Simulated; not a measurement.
# C4B4Y2, PBE: a self-consistent calculation at fixed positions

Program: an electronic-structure code (development build), plane waves with its own PAW datasets. The cell is a known structure type with other elements put in, at an estimated volume. It was generated, and needn't be a real material.

## Input

Lengths are in Å, energies in eV and positions fractional. Keys for the starting density, mixing and convergence are left out.

```yaml
crystal:
  lattice:
    - [5.336495, 0.0, 0.0]
    - [0.0, 5.336495, 0.0]
    - [0.0, 0.0, 3.576399]
  atoms:
    - { symbol: C, position: [0.1626, 0.6626, 0.5] }
    - { symbol: C, position: [0.3374, 0.1626, 0.5] }
    - { symbol: C, position: [0.8374, 0.3374, 0.5] }
    - { symbol: C, position: [0.6626, 0.8374, 0.5] }
    - { symbol: B, position: [0.3622, 0.8622, 0.5] }
    - { symbol: B, position: [0.1378, 0.3622, 0.5] }
    - { symbol: B, position: [0.6378, 0.1378, 0.5] }
    - { symbol: B, position: [0.8622, 0.6378, 0.5] }
    - { symbol: "Y", position: [0.0, 0.0, 0.0] }
    - { symbol: "Y", position: [0.5, 0.5, 0.0] }
kpoints:
  mp_grid: { grid: [4, 4, 5], shift: [0.0, 0.0, 0.5] }
magnetization:
  spin_polarized: false
scf:
  occupations: { method: fermi_dirac }
  lower_state_search: "off"
hamiltonian:
  pseudopotentials: { kind: paw }
  xc: pbe
basis:
  ecutwfc: 420
```

## Result

- Free energy: -9329.2911 eV per cell, -932.9291 eV per atom (its zero depends on the PAW datasets)
- Energy extrapolated to zero smearing: -9329.2622 eV per cell
- Valence electrons: 50
- k-points at the start of the run: 18
- Spin: not polarised

Electrons near each atom are the smooth valence density's integral over a sphere (radii in Å: C 1.06, B 1.15, Y 1.40). The spheres may overlap, only waves up to 11 Å⁻¹ are summed, and the values aren't ionic charges.

| Atom | Electrons |
|---|---|
| C 1 | 4.33 |
| C 2 | 4.33 |
| C 3 | 4.33 |
| C 4 | 4.33 |
| B 5 | 3.85 |
| B 6 | 3.85 |
| B 7 | 3.85 |
| B 8 | 3.85 |
| Y 9 | 8.99 |
| Y 10 | 8.99 |

Long-wave Fourier components of the smooth valence density, as its integral over the cell times exp(-iG·r), in electrons:

| h k l | d, Å | Re | Im |
|---|---|---|---|
| 1 1 0 | 3.773 | 6.96 | 0.00 |
| 1 -1 0 | 3.773 | 6.96 | 0.00 |
| 0 0 1 | 3.576 | -5.53 | 0.00 |
| 0 2 0 | 2.668 | 4.25 | 0.00 |
| 2 0 0 | 2.668 | 4.25 | 0.00 |
| 1 1 1 | 2.596 | 12.8 | 0.00 |
| 1 1 -1 | 2.596 | 12.8 | 0.00 |
| 1 -1 1 | 2.596 | 12.8 | 0.00 |
| 1 -1 -1 | 2.596 | 12.8 | 0.00 |
| 1 2 0 | 2.387 | -2.80 | 0.00 |
| 1 -2 0 | 2.387 | 2.80 | 0.00 |
| 2 1 0 | 2.387 | 2.80 | 0.00 |
| 2 -1 0 | 2.387 | -2.80 | 0.00 |
| 0 2 1 | 2.139 | 9.72 | 0.00 |

This state isn't known to be the ground state.
